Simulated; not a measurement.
# Al2C2RbH, HSE06: a self-consistent calculation at fixed positions

Program: an electronic-structure code (development build), plane waves with its own PAW datasets. The cell is a crystal's, with a point defect. It was generated, and needn't be a real material.

## Input

Lengths are in Å, energies in eV and positions fractional. Keys for the starting density, mixing and convergence are left out.

```yaml
crystal:
  lattice:
    - [3.897916, -7.9e-05, -6.5e-05]
    - [-1.949027, 3.375699, -6.0e-06]
    - [-0.000112, -7.6e-05, 6.714548]
  atoms:
    - { symbol: Al, position: [0.351685, 0.680281, 0.382686] }
    - { symbol: Al, position: [0.685915, 0.350811, 0.625786] }
    - { symbol: C, position: [0.326835, 0.676215, 0.73972] }
    - { symbol: C, position: [0.655146, 0.309419, 0.251644] }
    - { symbol: Rb, position: [0.980786, 0.96801, 0.007584] }
    - { symbol: H, position: [0.34344, 0.124667, 0.384392] }
kpoints:
  mp_grid: { grid: [3, 3, 2], shift: [0, 0, 0] }
magnetization:
  spin_polarized: false
scf:
  occupations: { method: methfessel_paxton, width: 0.1076 }
hamiltonian:
  pseudopotentials: { kind: paw }
  xc: hse06
basis:
  ecutwfc: 420
```

## Result

The hybrid ran on the mesh above. Its free energy and density were then corrected to a 5×5×3 mesh, by adding the change that a PBE run showed between the two meshes.

- Free energy: -4857.6231 eV per cell, -809.6039 eV per atom (its zero depends on the PAW datasets)
- Valence electrons: 24
- k-points at the start of the run: 10
- Spin: not polarised

Electrons near each atom are the smooth valence density's integral over a sphere (radii in Å: Al 1.40, C 1.06, Rb 1.40, H 0.66). The spheres may overlap, only waves up to 11 Å⁻¹ are summed, and the values aren't ionic charges.

| Atom | Electrons |
|---|---|
| Al 1 | 2.10 |
| Al 2 | 2.02 |
| C 3 | 3.42 |
| C 4 | 3.53 |
| Rb 5 | 7.61 |
| H 6 | 0.72 |

Long-wave Fourier components of the smooth valence density, as its integral over the cell times exp(-iG·r), in electrons:

| h k l | d, Å | Re | Im |
|---|---|---|---|
| 0 0 1 | 6.715 | 3.52 | -0.75 |
| 1 -1 0 | 3.376 | 1.16 | -1.04 |
| 0 1 0 | 3.376 | 2.32 | 0.48 |
| 1 0 0 | 3.376 | 0.88 | -0.06 |
| 0 0 2 | 3.357 | -0.40 | -0.20 |
| 1 -1 -1 | 3.016 | 8.48 | 0.34 |
| 1 -1 1 | 3.016 | 0.78 | -0.41 |
| 0 1 -1 | 3.016 | 8.44 | 1.74 |
| 1 0 -1 | 3.016 | 1.49 | 0.65 |
| 0 1 1 | 3.016 | 0.14 | 0.18 |
| 1 0 1 | 3.016 | 8.17 | 1.35 |
| 1 -1 -2 | 2.381 | 4.17 | -0.06 |
| 1 0 -2 | 2.381 | 4.12 | 0.71 |
| 0 1 -2 | 2.381 | 3.61 | 0.57 |

This state isn't known to be the ground state.
